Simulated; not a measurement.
# Sc6Sb2Na, r2SCAN: a self-consistent calculation at fixed positions

Program: an electronic-structure code (development build), plane waves with its own PAW datasets. The cell is a known structure type with other elements put in, at an estimated volume. It was generated, and needn't be a real material.

## Input

Lengths are in Å, energies in eV and positions fractional. Keys for the starting density, mixing and convergence are left out.

```yaml
crystal:
  lattice:
    - [3.810205, 6.599464, 0.0]
    - [-3.810205, 6.599464, 0.0]
    - [0.0, 0.0, 3.954337]
  atoms:
    - { symbol: Sc, position: [0.234, 0.766, 0.0] }
    - { symbol: Sc, position: [0.766, 0.0, 0.0] }
    - { symbol: Sc, position: [0.0, 0.234, 0.0] }
    - { symbol: Sb, position: [0.3333, 0.3334, 0.0] }
    - { symbol: Sb, position: [0.6667, 0.6666, 0.0] }
    - { symbol: Sc, position: [0.605, 0.395, 0.5] }
    - { symbol: Sc, position: [0.395, 0.0, 0.5] }
    - { symbol: Sc, position: [0.0, 0.605, 0.5] }
    - { symbol: Na, position: [0.0, 0.0, 0.5] }
kpoints:
  mp_grid: { grid: [3, 3, 5], shift: [0.0, 0.0, 0.5] }
magnetization:
  spin_polarized: false
scf:
  occupations: { method: fermi_dirac }
  lower_state_search: "off"
hamiltonian:
  pseudopotentials: { kind: paw }
  xc: r2scan
basis:
  ecutwfc: 500
```

## Result

- Free energy: -27332.1474 eV per cell, -3036.9053 eV per atom (its zero depends on the PAW datasets)
- Energy extrapolated to zero smearing: -27331.9533 eV per cell
- Valence electrons: 105
- k-points at the start of the run: 12
- Spin: not polarised

Electrons near each atom are the smooth valence density's integral over a sphere (radii in Å: Sc 1.40, Sb 1.40, Na 1.40). The spheres may overlap, only waves up to 11 Å⁻¹ are summed, and the values aren't ionic charges.

| Atom | Electrons |
|---|---|
| Sc 1 | 9.56 |
| Sc 2 | 9.56 |
| Sc 3 | 9.56 |
| Sb 4 | 13.33 |
| Sb 5 | 13.33 |
| Sc 6 | 9.43 |
| Sc 7 | 9.43 |
| Sc 8 | 9.43 |
| Na 9 | 8.91 |

Long-wave Fourier components of the smooth valence density, as its integral over the cell times exp(-iG·r), in electrons:

| h k l | d, Å | Re | Im |
|---|---|---|---|
| 0 1 0 | 6.599 | 1.06 | 0.00 |
| 1 0 0 | 6.599 | 1.07 | 0.00 |
| 1 1 0 | 6.599 | 1.07 | 0.00 |
| 0 0 1 | 3.954 | 14.4 | 0.00 |
| 1 2 0 | 3.810 | 12.6 | -3.03 |
| 1 -1 0 | 3.810 | 12.6 | -3.03 |
| 2 1 0 | 3.810 | 12.6 | 3.03 |
| 0 1 1 | 3.392 | -4.39 | 0.00 |
| 0 1 -1 | 3.392 | -4.39 | 0.00 |
| 1 1 1 | 3.392 | -4.37 | 0.00 |
| 1 1 -1 | 3.392 | -4.37 | 0.00 |
| 1 0 1 | 3.392 | -4.37 | 0.00 |
| 1 0 -1 | 3.392 | -4.37 | 0.00 |
| 0 2 0 | 3.300 | 0.82 | 0.00 |

This state isn't known to be the ground state.
